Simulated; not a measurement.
# Se4SiP, a composed functional: a self-consistent calculation at fixed positions

Program: an electronic-structure code (development build), plane waves with its own PAW datasets. The cell is a known structure type with other elements put in, at an estimated volume. It was generated, and needn't be a real material.

## Input

Lengths are in Å, energies in eV and positions fractional. Keys for the starting density, mixing and convergence are left out.

```yaml
crystal:
  lattice:
    - [0.0, 5.664794, 0.0]
    - [6.042447, 0.0, 0.0]
    - [3.021224, 2.832397, -4.877118]
  atoms:
    - { symbol: Se, position: [0.405, 0.315, 0.77] }
    - { symbol: Se, position: [0.825, 0.915, 0.77] }
    - { symbol: Se, position: [0.595, 0.085, 0.23] }
    - { symbol: Se, position: [0.175, 0.685, 0.23] }
    - { symbol: Si, position: [0.5, 0.0, 0.0] }
    - { symbol: P, position: [0.0, 0.0, 0.0] }
kpoints:
  mp_grid: { grid: [4, 4, 4], shift: [0.0, 0.0, 0.5] }
magnetization:
  spin_polarized: false
scf:
  occupations: { method: fermi_dirac }
  lower_state_search: "off"
hamiltonian:
  pseudopotentials: { kind: paw }
  xc: { exchange: { b88: 0.89, slater: 0.11 }, correlation: lda }
basis:
  ecutwfc: 420
```

## Result

- Free energy: -23429.6080 eV per cell, -3904.9347 eV per atom (its zero depends on the PAW datasets)
- Energy extrapolated to zero smearing: -23429.5630 eV per cell
- Valence electrons: 73
- k-points at the start of the run: 17
- Spin: not polarised

Electrons near each atom are the smooth valence density's integral over a sphere (radii in Å: Se 1.40, Si 1.40, P 1.39). The spheres may overlap, only waves up to 11 Å⁻¹ are summed, and the values aren't ionic charges.

| Atom | Electrons |
|---|---|
| Se 1 | 15.35 |
| Se 2 | 15.35 |
| Se 3 | 15.35 |
| Se 4 | 15.35 |
| Si 5 | 5.28 |
| P 6 | 4.69 |

Long-wave Fourier components of the smooth valence density, as its integral over the cell times exp(-iG·r), in electrons:

| h k l | d, Å | Re | Im |
|---|---|---|---|
| 0 1 0 | 5.137 | 18.7 | 0.00 |
| 0 1 1 | 5.137 | 18.7 | 0.00 |
| 1 0 0 | 4.899 | -9.34 | 0.00 |
| 1 0 1 | 4.899 | -9.34 | 0.00 |
| 0 0 1 | 4.877 | 12.6 | 0.00 |
| 1 1 1 | 4.133 | -3.24 | 0.00 |
| 1 -1 0 | 4.133 | -3.24 | 0.00 |
| 1 1 0 | 3.153 | 0.17 | 41.2 |
| 1 -1 1 | 3.153 | 0.17 | 41.2 |
| 1 1 2 | 3.153 | 0.17 | -41.2 |
| 1 -1 -1 | 3.153 | 0.17 | -41.2 |
| 0 2 1 | 3.021 | -32.3 | 0.00 |
| 0 1 2 | 2.863 | -4.98 | 0.00 |
| 0 1 -1 | 2.863 | -4.98 | 0.00 |

This state isn't known to be the ground state.
